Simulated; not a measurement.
# RuEr, PBE: a self-consistent calculation at fixed positions

Program: an electronic-structure code (development build), plane waves with its own PAW datasets. The cell is a known structure type with other elements put in, then strained and with its atoms displaced. It was generated, and needn't be a real material.

## Input

Lengths are in Å, energies in eV and positions fractional. Keys for the starting density, mixing and convergence are left out.

```yaml
crystal:
  lattice:
    - [3.547212, 0.049683, 0.021507]
    - [0.049683, 3.584668, 0.030554]
    - [0.021507, 0.030554, 3.60856]
  atoms:
    - { symbol: Ru, position: [0.985188, 0.013372, 0.97842] }
    - { symbol: Er, position: [0.463758, 0.444469, 0.440653] }
kpoints:
  mp_grid: { grid: [5, 5, 5], shift: [0.5, 0.5, 0.0] }
magnetization:
  spin_polarized: false
scf:
  occupations: { method: fermi_dirac }
  lower_state_search: "off"
hamiltonian:
  pseudopotentials: { kind: paw }
  xc: pbe
basis:
  ecutwfc: 420
```

## Result

- Free energy: -17964.4569 eV per cell, -8982.2285 eV per atom (its zero depends on the PAW datasets)
- Energy extrapolated to zero smearing: -17964.1731 eV per cell
- Valence electrons: 38
- k-points at the start of the run: 63
- Spin: not polarised

Electrons near each atom are the smooth valence density's integral over a sphere (radii in Å: Ru 1.40, Er 1.40). The spheres may overlap, only waves up to 11 Å⁻¹ are summed, and the values aren't ionic charges.

| Atom | Electrons |
|---|---|
| Ru 1 | 14.87 |
| Er 2 | 20.02 |

Long-wave Fourier components of the smooth valence density, as its integral over the cell times exp(-iG·r), in electrons:

| h k l | d, Å | Re | Im |
|---|---|---|---|
| 0 0 1 | 3.608 | -3.93 | -4.39 |
| 0 1 0 | 3.583 | -4.01 | -6.48 |
| 1 0 0 | 3.546 | -4.57 | -2.59 |
| 0 1 1 | 2.564 | 17.9 | 8.97 |
| 1 1 0 | 2.556 | 19.0 | 7.11 |
| 1 0 1 | 2.544 | 18.5 | 9.11 |
| 0 1 -1 | 2.521 | 20.6 | -2.06 |
| 1 0 -1 | 2.514 | 20.6 | -2.18 |
| 1 -1 0 | 2.486 | 20.3 | -0.13 |
| 1 1 1 | 2.106 | -0.13 | -7.92 |
| 1 1 -1 | 2.066 | -4.38 | -2.91 |
| 1 -1 -1 | 2.050 | -3.29 | 5.24 |
| 1 -1 1 | 2.044 | -4.49 | -0.78 |
| 0 0 2 | 1.804 | 11.2 | 7.37 |

This state isn't known to be the ground state.
